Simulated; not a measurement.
# VF3K, a composed functional: a self-consistent calculation at fixed positions

Program: an electronic-structure code (development build), plane waves with its own PAW datasets. The cell matches entry 4344527 of the Crystallography Open Database, at 1.033 times its volume per atom.

## Input

Lengths are in Å, energies in eV and positions fractional. Keys for the starting density, mixing and convergence are left out.

```yaml
crystal:
  lattice:
    - [4.17654, 0.0, 0.0]
    - [0.0, 4.17654, 0.0]
    - [0.0, 0.0, 4.17654]
  atoms:
    - { symbol: V, position: [0.5, 0.5, 0.5], spin: 2.0 }
    - { symbol: F, position: [0.5, 0.5, 0.0] }
    - { symbol: F, position: [0.0, 0.5, 0.5] }
    - { symbol: F, position: [0.5, 0.0, 0.5] }
    - { symbol: K, position: [0.0, 0.0, 0.0] }
kpoints:
  mp_grid: { grid: [3, 3, 3], shift: [0, 0, 0] }
magnetization:
  spin_polarized: true
scf:
  occupations: { method: gaussian, width: 0.0363 }
hamiltonian:
  pseudopotentials: { kind: paw }
  xc:
    exchange: pbe
    correlation: pbe
    exx: { coeff: 0.311, omega: 0.213 }
basis:
  ecutwfc: 420
```

## Result

The hybrid ran on the mesh above. Its free energy and density were then corrected to a 4×4×4 mesh, by adding the change that a PBE run showed between the two meshes.

- Free energy: -6881.2493 eV per cell, -1376.2499 eV per atom (its zero depends on the PAW datasets)
- Valence electrons: 43
- k-points at the start of the run: 4
- Spin: collinear
- Total spin moment of the cell: about 3.0 μB

Electrons near each atom are the smooth valence density's integral over a sphere (radii in Å: V 1.40, F 0.96, K 1.40). The spheres may overlap, only waves up to 11 Å⁻¹ are summed, and the values aren't ionic charges. The spin moments are the program's own, from other spheres that don't overlap.

| Atom | Electrons | Spin moment, μB |
|---|---|---|
| V 1 | 12.21 | 2.30 |
| F 2 | 6.78 | 0.03 |
| F 3 | 6.78 | 0.03 |
| F 4 | 6.78 | 0.03 |
| K 5 | 7.81 | 0.00 |

Long-wave Fourier components of the smooth valence density, as its integral over the cell times exp(-iG·r), in electrons:

| h k l | d, Å | Re | Im |
|---|---|---|---|
| 0 0 1 | 4.176 | -9.89 | 0.00 |
| 0 1 0 | 4.176 | -9.89 | 0.00 |
| 1 0 0 | 4.176 | -9.89 | 0.00 |
| 0 1 1 | 2.953 | 7.76 | 0.00 |
| 0 1 -1 | 2.953 | 7.76 | 0.00 |
| 1 0 1 | 2.953 | 7.76 | 0.00 |
| 1 0 -1 | 2.953 | 7.76 | 0.00 |
| 1 1 0 | 2.953 | 7.76 | 0.00 |
| 1 -1 0 | 2.953 | 7.76 | 0.00 |
| 1 1 1 | 2.411 | 11.3 | 0.00 |
| 1 1 -1 | 2.411 | 11.3 | 0.00 |
| 1 -1 1 | 2.411 | 11.3 | 0.00 |
| 1 -1 -1 | 2.411 | 11.3 | 0.00 |
| 0 0 2 | 2.088 | 22.0 | 0.00 |

This state isn't known to be the ground state.
